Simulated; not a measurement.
# MnRh2Sn, a composed functional: a self-consistent calculation at fixed positions

Program: an electronic-structure code (development build), plane waves with its own PAW datasets. The cell is strained, with displaced atoms. It was generated, and needn't be a real material.

## Input

Lengths are in Å, energies in eV and positions fractional. Keys for the starting density, mixing and convergence are left out.

```yaml
crystal:
  lattice:
    - [-1.9e-05, 3.215756, 3.225013]
    - [3.195633, -0.005638, 3.230633]
    - [3.174869, 3.200611, 0.015126]
  atoms:
    - { symbol: Mn, position: [0.02517, 0.013833, 0.960579], spin: 4.5 }
    - { symbol: Rh, position: [0.278741, 0.196235, 0.266586], spin: 1.0 }
    - { symbol: Rh, position: [0.770285, 0.844067, 0.632628], spin: 1.0 }
    - { symbol: Sn, position: [0.435742, 0.601891, 0.456169] }
kpoints:
  mp_grid: { grid: [3, 3, 3], shift: [0, 0, 0] }
magnetization:
  spin_polarized: true
scf:
  occupations: { method: fermi_dirac }
hamiltonian:
  pseudopotentials: { kind: paw }
  xc:
    exchange: pbe
    correlation: pbe
    exx: { coeff: 0.481, omega: 0.124 }
basis:
  ecutwfc: 420
```

## Result

The hybrid ran on the mesh above. Its free energy and density were then corrected to a 5×5×5 mesh, by adding the change that a PBE run showed between the two meshes.

- Free energy: -22745.2988 eV per cell, -5686.3247 eV per atom (its zero depends on the PAW datasets)
- Valence electrons: 63
- k-points at the start of the run: 14
- Spin: collinear
- Total spin moment of the cell: about 5.2 μB

Electrons near each atom are the smooth valence density's integral over a sphere (radii in Å: Mn 1.40, Rh 1.40, Sn 1.40). The spheres may overlap, only waves up to 11 Å⁻¹ are summed, and the values aren't ionic charges. The spin moments are the program's own, from other spheres that don't overlap.

| Atom | Electrons | Spin moment, μB |
|---|---|---|
| Mn 1 | 14.17 | 4.32 |
| Rh 2 | 16.63 | 0.51 |
| Rh 3 | 16.47 | 0.57 |
| Sn 4 | 12.65 | -0.04 |

Long-wave Fourier components of the smooth valence density, as its integral over the cell times exp(-iG·r), in electrons:

| h k l | d, Å | Re | Im |
|---|---|---|---|
| 0 1 0 | 3.714 | 15.1 | 3.29 |
| 1 0 0 | 3.705 | 1.98 | -5.45 |
| 1 1 1 | 3.705 | 1.56 | -0.35 |
| 0 0 1 | 3.682 | -7.76 | -2.98 |
| 1 1 0 | 3.220 | -1.03 | 1.07 |
| 1 0 1 | 3.211 | -2.88 | 3.11 |
| 0 1 1 | 3.185 | -3.67 | -5.70 |
| 2 1 1 | 2.277 | 29.9 | -0.60 |
| 1 2 1 | 2.272 | 27.6 | -5.39 |
| 0 1 -1 | 2.270 | 20.8 | -11.9 |
| 1 -1 0 | 2.269 | 25.6 | 4.19 |
| 1 0 -1 | 2.257 | 26.8 | -9.19 |
| 1 1 2 | 2.254 | 27.6 | 8.98 |
| 2 2 1 | 1.943 | 7.75 | -2.16 |

This state isn't known to be the ground state.
